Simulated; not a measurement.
# H4Ge4Sr4Ga4, a composed functional: a self-consistent calculation at fixed positions

Program: an electronic-structure code (development build), plane waves with its own PAW datasets. The cell is a slab in vacuum. It was generated, and needn't be a real material.

## Input

Lengths are in Å, energies in eV and positions fractional. Keys for the starting density, mixing and convergence are left out.

```yaml
crystal:
  lattice:
    - [4.338298, 0.0, 0.0]
    - [-0.072, 5.073014, 0.0]
    - [0.0, 0.0, 25.262357]
  atoms:
    - { symbol: H, position: [0.253482, 0.901081, 0.024729] }
    - { symbol: H, position: [0.729897, 0.903696, 0.17078] }
    - { symbol: H, position: [0.237925, 0.891291, 0.316796] }
    - { symbol: H, position: [0.7226, 0.898643, 0.465173] }
    - { symbol: Ge, position: [0.249625, 0.431403, 0.124611] }
    - { symbol: Ge, position: [0.748555, 0.423132, 0.269479] }
    - { symbol: Ge, position: [0.231436, 0.415337, 0.418488] }
    - { symbol: Ge, position: [0.732498, 0.426047, 0.56577] }
    - { symbol: Sr, position: [0.743025, 0.002144, 0.074122] }
    - { symbol: Sr, position: [0.246936, 0.991488, 0.221255] }
    - { symbol: Sr, position: [0.730837, 0.99022, 0.369106] }
    - { symbol: Sr, position: [0.220749, 0.983281, 0.513268] }
    - { symbol: Ga, position: [0.254068, 0.568455, 0.025124] }
    - { symbol: Ga, position: [0.748796, 0.558428, 0.17063] }
    - { symbol: Ga, position: [0.230969, 0.551029, 0.32034] }
    - { symbol: Ga, position: [0.743019, 0.546857, 0.465449] }
kpoints:
  mp_grid: { grid: [4, 4, 1], shift: [0.5, 0.0, 0.0] }
magnetization:
  spin_polarized: false
scf:
  occupations: { method: fermi_dirac }
  lower_state_search: "off"
hamiltonian:
  pseudopotentials: { kind: paw }
  xc: { exchange: rpw86, correlation: lyp }
basis:
  ecutwfc: 420
```

## Result

- Free energy: -46953.8236 eV per cell, -2934.6140 eV per atom (its zero depends on the PAW datasets)
- Energy extrapolated to zero smearing: -46953.7046 eV per cell
- Valence electrons: 152
- k-points at the start of the run: 8
- Spin: not polarised

Electrons near each atom are the smooth valence density's integral over a sphere (radii in Å: H 0.66, Ge 1.40, Sr 1.40, Ga 1.40). The spheres may overlap, only waves up to 11 Å⁻¹ are summed, and the values aren't ionic charges.

| Atom | Electrons |
|---|---|
| H 1 | 0.70 |
| H 2 | 0.71 |
| H 3 | 0.71 |
| H 4 | 0.71 |
| Ge 5 | 13.05 |
| Ge 6 | 13.01 |
| Ge 7 | 13.05 |
| Ge 8 | 12.64 |
| Sr 9 | 8.01 |
| Sr 10 | 8.05 |
| Sr 11 | 8.04 |
| Sr 12 | 8.01 |
| Ga 13 | 11.93 |
| Ga 14 | 12.20 |
| Ga 15 | 12.19 |
| Ga 16 | 12.20 |

Long-wave Fourier components of the smooth valence density, as the integral over the cell of the density times exp(-iG·r), in electrons:

| h k l | d, Å | Re | Im |
|---|---|---|---|
| 0 0 1 | 25.262 | -21.8 | -75.3 |
| 0 0 2 | 12.631 | 17.7 | -11.2 |
| 0 0 3 | 8.421 | -13.0 | -12.0 |
| 0 0 4 | 6.316 | 5.72 | -12.1 |
| 0 1 0 | 5.073 | -53.5 | -3.27 |
| 0 0 5 | 5.053 | -1.26 | -0.86 |
| 0 1 1 | 4.974 | 8.13 | 33.4 |
| 0 1 -1 | 4.974 | 8.34 | -17.2 |
| 0 1 2 | 4.707 | -6.88 | 6.33 |
| 0 1 -2 | 4.707 | -2.92 | -2.18 |
| 0 1 3 | 4.345 | 6.98 | 5.52 |
| 0 1 -3 | 4.345 | 0.09 | 1.99 |
| 1 0 0 | 4.338 | 0.47 | -0.05 |
| 1 0 1 | 4.275 | -5.94 | -17.2 |

This state isn't known to be the ground state.
